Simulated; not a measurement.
# RhHf, PBE: a self-consistent calculation at fixed positions

Program: an electronic-structure code (development build), plane waves with its own PAW datasets. The cell is a known structure type with other elements put in, at an estimated volume. It was generated, and needn't be a real material.

## Input

Lengths are in Å, energies in eV and positions fractional. Keys for the starting density, mixing and convergence are left out.

```yaml
crystal:
  lattice:
    - [3.221003, 0.0, 0.0]
    - [0.0, 3.221003, 0.0]
    - [0.0, 0.0, 3.221003]
  atoms:
    - { symbol: Rh, position: [0.5, 0.5, 0.5] }
    - { symbol: Hf, position: [0.0, 0.0, 0.0] }
kpoints:
  mp_grid: { grid: [6, 6, 6], shift: [0.5, 0.5, 0.5] }
magnetization:
  spin_polarized: false
scf:
  occupations: { method: fermi_dirac, width: 0.0537 }
  lower_state_search: "off"
hamiltonian:
  pseudopotentials: { kind: paw }
  xc: pbe
basis:
  ecutwfc: 420
```

## Result

- Free energy: -22125.8142 eV per cell, -11062.9071 eV per atom (its zero depends on the PAW datasets)
- Energy extrapolated to zero smearing: -22125.7967 eV per cell
- Valence electrons: 43
- k-points at the start of the run: 10
- Spin: not polarised

Electrons near each atom are the smooth valence density's integral over a sphere (radii in Å: Rh 1.40, Hf 1.40). The spheres may overlap, only waves up to 11 Å⁻¹ are summed, and the values aren't ionic charges.

| Atom | Electrons |
|---|---|
| Rh 1 | 16.46 |
| Hf 2 | 24.13 |

Long-wave Fourier components of the smooth valence density, as its integral over the cell times exp(-iG·r), in electrons:

| h k l | d, Å | Re | Im |
|---|---|---|---|
| 0 0 1 | 3.221 | 6.82 | 0.00 |
| 0 1 0 | 3.221 | 6.82 | 0.00 |
| 1 0 0 | 3.221 | 6.82 | 0.00 |
| 0 1 1 | 2.278 | 21.9 | 0.00 |
| 0 1 -1 | 2.278 | 21.9 | 0.00 |
| 1 0 1 | 2.278 | 21.9 | 0.00 |
| 1 0 -1 | 2.278 | 21.9 | 0.00 |
| 1 1 0 | 2.278 | 21.9 | 0.00 |
| 1 -1 0 | 2.278 | 21.9 | 0.00 |
| 1 1 1 | 1.860 | 5.27 | 0.00 |
| 1 1 -1 | 1.860 | 5.27 | 0.00 |
| 1 -1 1 | 1.860 | 5.27 | 0.00 |
| 1 -1 -1 | 1.860 | 5.27 | 0.00 |
| 0 0 2 | 1.611 | 13.3 | 0.00 |

This state isn't known to be the ground state.
